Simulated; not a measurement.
# Zr, ωPBEh: a self-consistent calculation at fixed positions

Program: an electronic-structure code (development build), plane waves with its own PAW datasets. The system is an isolated atom, molecule or cluster in a periodic box.

## Input

Lengths are in Å, energies in eV and positions fractional. Keys for the starting density, mixing and convergence are left out.

```yaml
crystal:
  lattice:
    - [10.107495, 0.0, 0.0]
    - [0.0, 10.107495, 0.0]
    - [0.0, 0.0, 10.107495]
  atoms:
    - { symbol: Zr, position: [0.5, 0.5, 0.5], spin: 2.0 }
kpoints:
  mp_grid: { grid: [1, 1, 1], shift: [0, 0, 0] }
magnetization:
  spin_polarized: true
scf:
  occupations: { method: methfessel_paxton, width: 0.1964 }
hamiltonian:
  pseudopotentials: { kind: paw }
  xc: wpbeh
basis:
  ecutwfc: 420
```

## Result

- Free energy: -4179.0947 eV per cell, -4179.0947 eV per atom (its zero depends on the PAW datasets)
- Energy extrapolated to zero smearing: -4179.0947 eV per cell
- Valence electrons: 12
- k-points at the start of the run: 1
- Spin: collinear
- Total spin moment of the cell: about 4.0 μB

Electrons near each atom are the smooth valence density's integral over a sphere (radii in Å: Zr 1.40). The spheres may overlap, only waves up to 11 Å⁻¹ are summed, and the values aren't ionic charges. The spin moments are the program's own, from other spheres that don't overlap.

| Atom | Electrons | Spin moment, μB |
|---|---|---|
| Zr 1 | 10.00 | 3.99 |

Long-wave Fourier components of the smooth valence density, as its integral over the cell times exp(-iG·r), in electrons:

| h k l | d, Å | Re | Im |
|---|---|---|---|
| 0 0 1 | 10.107 | -11.1 | 0.00 |
| 0 1 0 | 10.107 | -11.1 | 0.00 |
| 1 0 0 | 10.107 | -11.1 | 0.00 |
| 0 1 1 | 7.147 | 10.3 | 0.00 |
| 0 1 -1 | 7.147 | 10.3 | 0.00 |
| 1 0 1 | 7.147 | 10.3 | 0.00 |
| 1 0 -1 | 7.147 | 10.3 | 0.00 |
| 1 1 0 | 7.147 | 10.3 | 0.00 |
| 1 -1 0 | 7.147 | 10.3 | 0.00 |
| 1 1 1 | 5.836 | -9.63 | 0.00 |
| 1 1 -1 | 5.836 | -9.58 | 0.00 |
| 1 -1 1 | 5.836 | -9.58 | 0.00 |
| 1 -1 -1 | 5.836 | -9.58 | 0.00 |
| 0 0 2 | 5.054 | 9.04 | 0.00 |

This state isn't known to be the ground state.
